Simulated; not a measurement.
# Se8Sc4Mn2, r2SCAN: a self-consistent calculation at fixed positions

Program: an electronic-structure code (development build), plane waves with its own PAW datasets. The cell is a known structure type with other elements put in, then strained and with its atoms displaced. It was generated, and needn't be a real material.

## Input

Lengths are in Å, energies in eV and positions fractional. Keys for the starting density, mixing and convergence are left out.

```yaml
crystal:
  lattice:
    - [0.012578, 5.472685, 5.45581]
    - [5.474517, 0.009997, 5.458392]
    - [5.486242, 5.486992, -0.001729]
  atoms:
    - { symbol: Se, position: [0.238475, 0.259054, 0.265946] }
    - { symbol: Se, position: [0.250094, 0.743824, 0.78954] }
    - { symbol: Se, position: [0.255426, 0.239206, 0.756951] }
    - { symbol: Se, position: [0.733672, 0.284059, 0.709834] }
    - { symbol: Se, position: [0.750903, 0.234304, 0.212691] }
    - { symbol: Se, position: [0.717285, 0.735831, 0.751036] }
    - { symbol: Se, position: [0.229671, 0.744753, 0.247775] }
    - { symbol: Se, position: [0.725407, 0.739194, 0.254239] }
    - { symbol: Sc, position: [0.546922, 0.471241, 0.48661] }
    - { symbol: Sc, position: [0.995721, 0.514502, 0.487892] }
    - { symbol: Sc, position: [0.533255, 0.49544, 0.971686] }
    - { symbol: Sc, position: [0.51004, 0.992134, 0.499721] }
    - { symbol: Mn, position: [0.08239, 0.143782, 0.130496] }
    - { symbol: Mn, position: [0.843778, 0.885779, 0.89329] }
kpoints:
  mp_grid: { grid: [3, 3, 3], shift: [0.0, 0.0, 0.0] }
magnetization:
  spin_polarized: false
scf:
  occupations: { method: fermi_dirac, width: 0.0698 }
  lower_state_search: "off"
hamiltonian:
  pseudopotentials: { kind: paw }
  xc: r2scan
basis:
  ecutwfc: 500
```

## Result

- Free energy: -60208.2614 eV per cell, -4300.5901 eV per atom (its zero depends on the PAW datasets)
- Energy extrapolated to zero smearing: -60208.1828 eV per cell
- Valence electrons: 202
- k-points at the start of the run: 14
- Spin: not polarised

Electrons near each atom are the smooth valence density's integral over a sphere (radii in Å: Se 1.40, Sc 1.40, Mn 1.40). The spheres may overlap, only waves up to 11 Å⁻¹ are summed, and the values aren't ionic charges.

| Atom | Electrons |
|---|---|
| Se 1 | 15.12 |
| Se 2 | 15.10 |
| Se 3 | 15.14 |
| Se 4 | 15.40 |
| Se 5 | 15.47 |
| Se 6 | 15.35 |
| Se 7 | 15.13 |
| Se 8 | 15.34 |
| Sc 9 | 9.71 |
| Sc 10 | 9.55 |
| Sc 11 | 9.77 |
| Sc 12 | 9.51 |
| Mn 13 | 14.59 |
| Mn 14 | 14.23 |

Long-wave Fourier components of the smooth valence density, as its integral over the cell times exp(-iG·r), in electrons:

| h k l | d, Å | Re | Im |
|---|---|---|---|
| 0 0 1 | 6.326 | 3.59 | -1.74 |
| 1 1 1 | 6.323 | 11.1 | -0.04 |
| 0 1 0 | 6.308 | -4.71 | -1.91 |
| 1 0 0 | 6.304 | -2.87 | 9.41 |
| 1 0 1 | 5.475 | 2.14 | -11.7 |
| 0 1 1 | 5.474 | 1.52 | 1.31 |
| 1 1 0 | 5.458 | 0.75 | -7.30 |
| 1 1 2 | 3.880 | -19.9 | -4.36 |
| 0 1 -1 | 3.867 | 24.0 | 6.30 |
| 1 2 1 | 3.865 | -23.0 | -0.12 |
| 1 0 -1 | 3.865 | 22.6 | 8.96 |
| 2 1 1 | 3.864 | -23.2 | -10.2 |
| 1 -1 0 | 3.862 | 21.7 | 1.73 |
| 1 0 2 | 3.305 | -5.06 | 2.16 |

This state isn't known to be the ground state.
